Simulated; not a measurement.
# Rb8Co2O6, PBE: a self-consistent calculation at fixed positions

Program: an electronic-structure code (development build), plane waves with its own PAW datasets. The cell is a slab in vacuum. It was generated, and needn't be a real material.

## Input

Lengths are in Å, energies in eV and positions fractional. Keys for the starting density, mixing and convergence are left out.

```yaml
crystal:
  lattice:
    - [9.764057, 0.0, 0.0]
    - [-0.033233, 6.946184, 0.0]
    - [0.0, 0.0, 15.358396]
  atoms:
    - { symbol: Rb, position: [0.107337, 0.638147, 0.263955] }
    - { symbol: Rb, position: [0.962023, 0.083825, 0.197057] }
    - { symbol: Rb, position: [0.17073, 0.450169, 0.049718] }
    - { symbol: Co, position: [0.763815, 0.464834, 0.326244] }
    - { symbol: O, position: [0.714918, 0.302964, 0.205593] }
    - { symbol: O, position: [0.332875, 0.852762, 0.293455] }
    - { symbol: O, position: [0.030746, 0.797594, 0.073516] }
    - { symbol: Rb, position: [0.593426, 0.966978, 0.256225] }
    - { symbol: Rb, position: [0.452255, 0.518262, 0.19887] }
    - { symbol: Rb, position: [0.28171, 0.953284, 0.118579] }
    - { symbol: Rb, position: [0.659138, 0.130664, 0.05258] }
    - { symbol: O, position: [0.208717, 0.290769, 0.202089] }
    - { symbol: O, position: [0.83108, 0.750901, 0.29221] }
    - { symbol: O, position: [0.527596, 0.785803, 0.070374] }
    - { symbol: Rb, position: [0.79564, 0.637375, 0.123467] }
    - { symbol: Co, position: [0.262825, 0.161127, 0.327696] }
kpoints:
  mp_grid: { grid: [2, 3, 1], shift: [0.5, 0.0, 0.0] }
magnetization:
  spin_polarized: false
scf:
  occupations: { method: fermi_dirac }
  lower_state_search: "off"
hamiltonian:
  pseudopotentials: { kind: paw }
  xc: pbe
basis:
  ecutwfc: 420
```

## Result

- Free energy: -39785.8409 eV per cell, -2486.6151 eV per atom (its zero depends on the PAW datasets)
- Energy extrapolated to zero smearing: -39785.3052 eV per cell
- Valence electrons: 142
- k-points at the start of the run: 3
- Spin: not polarised

Electrons near each atom are the smooth valence density's integral over a sphere (radii in Å: Rb 1.40, Co 1.39, O 0.95). The spheres may overlap, only waves up to 11 Å⁻¹ are summed, and the values aren't ionic charges.

| Atom | Electrons |
|---|---|
| Rb 1 | 7.50 |
| Rb 2 | 7.49 |
| Rb 3 | 7.48 |
| Co 4 | 15.93 |
| O 5 | 5.48 |
| O 6 | 5.42 |
| O 7 | 5.44 |
| Rb 8 | 7.50 |
| Rb 9 | 7.49 |
| Rb 10 | 7.52 |
| Rb 11 | 7.48 |
| O 12 | 5.50 |
| O 13 | 5.43 |
| O 14 | 5.43 |
| Rb 15 | 7.52 |
| Co 16 | 15.89 |

Long-wave Fourier components of the smooth valence density, as its integral over the cell times exp(-iG·r), in electrons:

| h k l | d, Å | Re | Im |
|---|---|---|---|
| 0 0 1 | 15.358 | 28.7 | -109 |
| 1 0 0 | 9.764 | 0.14 | -1.56 |
| 1 0 1 | 8.240 | -0.93 | -0.79 |
| 1 0 -1 | 8.240 | 0.67 | -0.20 |
| 0 0 2 | 7.679 | -45.6 | -15.7 |
| 0 1 0 | 6.946 | -1.82 | -0.91 |
| 0 1 1 | 6.329 | 0.74 | 11.6 |
| 0 1 -1 | 6.329 | 6.89 | 7.07 |
| 1 0 2 | 6.036 | -0.24 | -0.70 |
| 1 0 -2 | 6.036 | -0.37 | -0.22 |
| 1 -1 0 | 5.673 | -0.33 | -20.3 |
| 1 1 0 | 5.647 | -16.0 | -15.3 |
| 1 -1 1 | 5.322 | -25.3 | 9.81 |
| 1 -1 -1 | 5.322 | 13.9 | 16.4 |

This state isn't known to be the ground state.
